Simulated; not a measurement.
# Tb2V2O8, PBE: a self-consistent calculation at fixed positions

Program: an electronic-structure code (development build), plane waves with its own PAW datasets. The cell is strained, with displaced atoms. It was generated, and needn't be a real material.

## Input

Lengths are in Å, energies in eV and positions fractional. Keys for the starting density, mixing and convergence are left out.

```yaml
crystal:
  lattice:
    - [-0.09152, 4.9146, 3.078507]
    - [0.034418, -4.955038, 3.142724]
    - [5.218922, -0.044068, -3.156905]
  atoms:
    - { symbol: Tb, position: [0.888014, 0.638634, 0.247371] }
    - { symbol: Tb, position: [0.115385, 0.383236, 0.750903] }
    - { symbol: V, position: [0.373866, 0.129485, 0.246446] }
    - { symbol: V, position: [0.643625, 0.859448, 0.754919] }
    - { symbol: O, position: [0.187943, 0.132139, 0.423288] }
    - { symbol: O, position: [0.218405, 0.781499, 0.082329] }
    - { symbol: O, position: [0.751213, 0.313027, 0.441309] }
    - { symbol: O, position: [0.366642, 0.308993, 0.055856] }
    - { symbol: O, position: [0.822153, 0.885042, 0.56046] }
    - { symbol: O, position: [0.799625, 0.237938, 0.931393] }
    - { symbol: O, position: [0.252315, 0.681907, 0.540188] }
    - { symbol: O, position: [0.64569, 0.702, 0.951274] }
kpoints:
  mp_grid: { grid: [4, 4, 4], shift: [0.5, 0.5, 0.5] }
magnetization:
  spin_polarized: false
scf:
  occupations: { method: cold, width: 0.2619 }
  lower_state_search: "off"
hamiltonian:
  pseudopotentials: { kind: paw }
  xc: pbe
basis:
  ecutwfc: 420
```

## Result

- Free energy: -30254.1737 eV per cell, -2521.1811 eV per atom (its zero depends on the PAW datasets)
- Energy extrapolated to zero smearing: -30253.9445 eV per cell
- Valence electrons: 112
- k-points at the start of the run: 32
- Spin: not polarised

Electrons near each atom are the smooth valence density's integral over a sphere (radii in Å: Tb 1.40, V 1.40, O 0.95). The spheres may overlap, only waves up to 11 Å⁻¹ are summed, and the values aren't ionic charges.

| Atom | Electrons |
|---|---|
| Tb 1 | 17.00 |
| Tb 2 | 16.94 |
| V 3 | 14.59 |
| V 4 | 13.93 |
| O 5 | 5.70 |
| O 6 | 5.77 |
| O 7 | 5.72 |
| O 8 | 5.70 |
| O 9 | 5.68 |
| O 10 | 5.64 |
| O 11 | 5.65 |
| O 12 | 5.77 |

Long-wave Fourier components of the smooth valence density, as its integral over the cell times exp(-iG·r), in electrons:

| h k l | d, Å | Re | Im |
|---|---|---|---|
| 0 0 1 | 5.189 | 0.61 | -1.82 |
| 1 -1 0 | 4.933 | 1.24 | 0.08 |
| 1 0 -1 | 4.726 | -4.05 | -0.27 |
| 0 1 -1 | 4.719 | -6.15 | 2.32 |
| 0 1 0 | 4.712 | -5.72 | 1.37 |
| 1 0 0 | 4.617 | 8.99 | 0.45 |
| 1 -1 -1 | 3.621 | 50.8 | -0.91 |
| 1 -1 1 | 3.531 | -48.1 | -0.31 |
| 1 1 -1 | 3.110 | -2.67 | -0.53 |
| 1 0 -2 | 2.924 | 2.98 | 0.01 |
| 0 1 -2 | 2.898 | -6.33 | -0.90 |
| 0 1 1 | 2.893 | -3.43 | -1.50 |
| 1 0 1 | 2.848 | -10.4 | 1.25 |
| 1 -2 0 | 2.824 | 7.99 | -3.48 |

This state isn't known to be the ground state.
